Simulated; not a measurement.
# La6Ga, r2SCAN: a self-consistent calculation at fixed positions

Program: an electronic-structure code (development build), plane waves with its own PAW datasets. The cell is a crystal's, with a point defect. It was generated, and needn't be a real material.

## Input

Lengths are in Å, energies in eV and positions fractional. Keys for the starting density, mixing and convergence are left out.

```yaml
crystal:
  lattice:
    - [10.957761, -0.0245, 0.030414]
    - [-0.01225, 5.448014, -0.006671]
    - [0.015207, -0.006671, 5.449161]
  atoms:
    - { symbol: La, position: [0.995208, 0.453813, 0.492203] }
    - { symbol: La, position: [0.473861, 0.521921, 0.507006] }
    - { symbol: La, position: [0.275154, 0.990202, 0.485536] }
    - { symbol: La, position: [0.762324, 0.014431, 0.501873] }
    - { symbol: La, position: [0.26894, 0.509784, 0.994548] }
    - { symbol: La, position: [0.751247, 0.54045, 0.001433] }
    - { symbol: Ga, position: [0.500976, 0.014604, 0.038067] }
kpoints:
  mp_grid: { grid: [2, 4, 4], shift: [0.0, 0.0, 0.0] }
magnetization:
  spin_polarized: false
scf:
  occupations: { method: fermi_dirac }
  lower_state_search: "off"
hamiltonian:
  pseudopotentials: { kind: paw }
  xc: r2scan
basis:
  ecutwfc: 500
```

## Result

- Free energy: -41376.0972 eV per cell, -5910.8710 eV per atom (its zero depends on the PAW datasets)
- Energy extrapolated to zero smearing: -41375.8540 eV per cell
- Valence electrons: 79
- k-points at the start of the run: 20
- Spin: not polarised

Electrons near each atom are the smooth valence density's integral over a sphere (radii in Å: La 1.40, Ga 1.40). The spheres may overlap, only waves up to 11 Å⁻¹ are summed, and the values aren't ionic charges.

| Atom | Electrons |
|---|---|
| La 1 | 8.15 |
| La 2 | 8.20 |
| La 3 | 8.19 |
| La 4 | 8.15 |
| La 5 | 8.18 |
| La 6 | 8.13 |
| Ga 7 | 11.67 |

Long-wave Fourier components of the smooth valence density, as its integral over the cell times exp(-iG·r), in electrons:

| h k l | d, Å | Re | Im |
|---|---|---|---|
| 1 0 0 | 10.958 | -14.4 | -1.10 |
| 2 0 0 | 5.479 | -3.68 | 8.50 |
| 0 0 1 | 5.449 | -4.19 | -3.20 |
| 0 1 0 | 5.448 | -3.32 | 0.00 |
| 1 0 1 | 4.890 | -11.4 | 3.06 |
| 1 -1 0 | 4.887 | -10.7 | 3.41 |
| 1 1 0 | 4.870 | -10.7 | -0.91 |
| 1 0 -1 | 4.868 | -10.7 | -1.08 |
| 2 0 1 | 3.874 | -0.79 | -5.70 |
| 2 -1 0 | 3.872 | 0.20 | 2.22 |
| 0 1 -1 | 3.857 | -0.68 | 4.73 |
| 2 1 0 | 3.854 | -0.24 | -4.42 |
| 2 0 -1 | 3.853 | -0.77 | -1.29 |
| 0 1 1 | 3.848 | -1.24 | -1.25 |

This state isn't known to be the ground state.
